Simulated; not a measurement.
# Rh8, PBE: a self-consistent calculation at fixed positions

Program: an electronic-structure code (development build), plane waves with its own PAW datasets. The cell is strained, with displaced atoms. It was generated, and needn't be a real material.

## Input

Lengths are in Å, energies in eV and positions fractional. Keys for the starting density, mixing and convergence are left out.

```yaml
crystal:
  lattice:
    - [-0.025477, 3.863503, 3.729556]
    - [4.100455, -0.018019, 3.722098]
    - [4.156834, 0.023443, -3.778477]
  atoms:
    - { symbol: Rh, position: [0.007773, 0.005956, 0.016291] }
    - { symbol: Rh, position: [0.971732, 0.525895, 0.008267] }
    - { symbol: Rh, position: [0.482898, 0.015602, 0.991101] }
    - { symbol: Rh, position: [0.953241, 0.017378, 0.478481] }
    - { symbol: Rh, position: [0.51589, 0.487746, 0.008795] }
    - { symbol: Rh, position: [0.002769, 0.491268, 0.493411] }
    - { symbol: Rh, position: [0.491645, 0.988029, 0.489609] }
    - { symbol: Rh, position: [0.495363, 0.517682, 0.504239] }
kpoints:
  mp_grid: { grid: [5, 4, 4], shift: [0.0, 0.0, 0.5] }
magnetization:
  spin_polarized: false
scf:
  occupations: { method: fermi_dirac }
  lower_state_search: "off"
hamiltonian:
  pseudopotentials: { kind: paw }
  xc: pbe
basis:
  ecutwfc: 420
```

## Result

- Free energy: -51222.1788 eV per cell, -6402.7724 eV per atom (its zero depends on the PAW datasets)
- Energy extrapolated to zero smearing: -51221.9470 eV per cell
- Valence electrons: 136
- k-points at the start of the run: 40
- Spin: not polarised

Electrons near each atom are the smooth valence density's integral over a sphere (radii in Å: Rh 1.40). The spheres may overlap, only waves up to 11 Å⁻¹ are summed, and the values aren't ionic charges.

| Atom | Electrons |
|---|---|
| Rh 1 | 16.23 |
| Rh 2 | 16.24 |
| Rh 3 | 16.23 |
| Rh 4 | 16.23 |
| Rh 5 | 16.25 |
| Rh 6 | 16.22 |
| Rh 7 | 16.25 |
| Rh 8 | 16.23 |

Long-wave Fourier components of the smooth valence density, as its integral over the cell times exp(-iG·r), in electrons:

| h k l | d, Å | Re | Im |
|---|---|---|---|
| 0 0 1 | 4.557 | 0.04 | -5.06 |
| 1 0 -1 | 4.519 | -0.18 | 2.98 |
| 0 1 0 | 4.511 | 0.13 | -0.38 |
| 1 1 0 | 4.480 | -0.21 | -2.68 |
| 0 1 1 | 4.128 | 0.12 | -2.60 |
| 1 0 0 | 3.884 | -0.60 | 3.96 |
| 1 1 -1 | 3.750 | 0.04 | 1.16 |
| 1 1 1 | 2.831 | 0.17 | -2.33 |
| 1 -1 -1 | 2.827 | 1.16 | -12.1 |
| 1 0 -2 | 2.796 | -0.50 | 3.47 |
| 1 2 0 | 2.756 | 0.18 | -0.78 |
| 0 1 -1 | 2.712 | 0.27 | 0.50 |
| 2 1 -1 | 2.683 | 0.91 | -6.22 |
| 0 1 2 | 2.466 | -0.05 | 4.07 |

This state isn't known to be the ground state.
